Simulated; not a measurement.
# H2Ni2Ga4, RPBE: a self-consistent calculation at fixed positions

Program: an electronic-structure code (development build), plane waves with its own PAW datasets. The cell is a known structure type with other elements put in, at an estimated volume. It was generated, and needn't be a real material.

## Input

Lengths are in Å, energies in eV and positions fractional. Keys for the starting density, mixing and convergence are left out.

```yaml
crystal:
  lattice:
    - [3.682629, 0.0, 0.0]
    - [1.841315, -4.702844, 0.0]
    - [0.0, 0.0, -6.315776]
  atoms:
    - { symbol: H, position: [0.4421, 0.1158, 0.25] }
    - { symbol: H, position: [0.5579, 0.8842, 0.75] }
    - { symbol: Ni, position: [0.2814, 0.4372, 0.75] }
    - { symbol: Ni, position: [0.7186, 0.5628, 0.25] }
    - { symbol: Ga, position: [0.1608, 0.6784, 0.4432] }
    - { symbol: Ga, position: [0.8392, 0.3216, 0.9432] }
    - { symbol: Ga, position: [0.8392, 0.3216, 0.5568] }
    - { symbol: Ga, position: [0.1608, 0.6784, 0.0568] }
kpoints:
  mp_grid: { grid: [5, 4, 3], shift: [0.0, 0.0, 0.5] }
magnetization:
  spin_polarized: false
scf:
  occupations: { method: fermi_dirac, width: 0.0166 }
  lower_state_search: "off"
hamiltonian:
  pseudopotentials: { kind: paw }
  xc: rpbe
basis:
  ecutwfc: 420
```

## Result

- Free energy: -26870.0502 eV per cell, -3358.7563 eV per atom (its zero depends on the PAW datasets)
- Energy extrapolated to zero smearing: -26870.0466 eV per cell
- Valence electrons: 90
- k-points at the start of the run: 22
- Spin: not polarised

Electrons near each atom are the smooth valence density's integral over a sphere (radii in Å: H 0.66, Ni 1.38, Ga 1.40). The spheres may overlap, only waves up to 11 Å⁻¹ are summed, and the values aren't ionic charges.

| Atom | Electrons |
|---|---|
| H 1 | 0.49 |
| H 2 | 0.49 |
| Ni 3 | 18.21 |
| Ni 4 | 18.21 |
| Ga 5 | 12.40 |
| Ga 6 | 12.40 |
| Ga 7 | 12.40 |
| Ga 8 | 12.40 |

Long-wave Fourier components of the smooth valence density, as its integral over the cell times exp(-iG·r), in electrons:

| h k l | d, Å | Re | Im |
|---|---|---|---|
| 0 1 0 | 4.703 | -47.2 | 0.00 |
| 0 1 1 | 3.772 | 23.2 | 0.00 |
| 0 1 -1 | 3.772 | -23.2 | 0.00 |
| 1 0 0 | 3.429 | 13.4 | 0.00 |
| 1 1 0 | 3.429 | 13.5 | 0.00 |
| 0 0 2 | 3.158 | -1.37 | 0.00 |
| 1 0 1 | 3.014 | 15.6 | 0.00 |
| 1 0 -1 | 3.014 | -15.6 | 0.00 |
| 1 1 1 | 3.014 | -15.6 | 0.00 |
| 1 1 -1 | 3.014 | 15.6 | 0.00 |
| 0 1 2 | 2.622 | 11.4 | 0.00 |
| 0 1 -2 | 2.622 | 11.4 | 0.00 |
| 1 -1 0 | 2.387 | -18.6 | 0.00 |
| 1 2 0 | 2.387 | -18.6 | 0.00 |

This state isn't known to be the ground state.
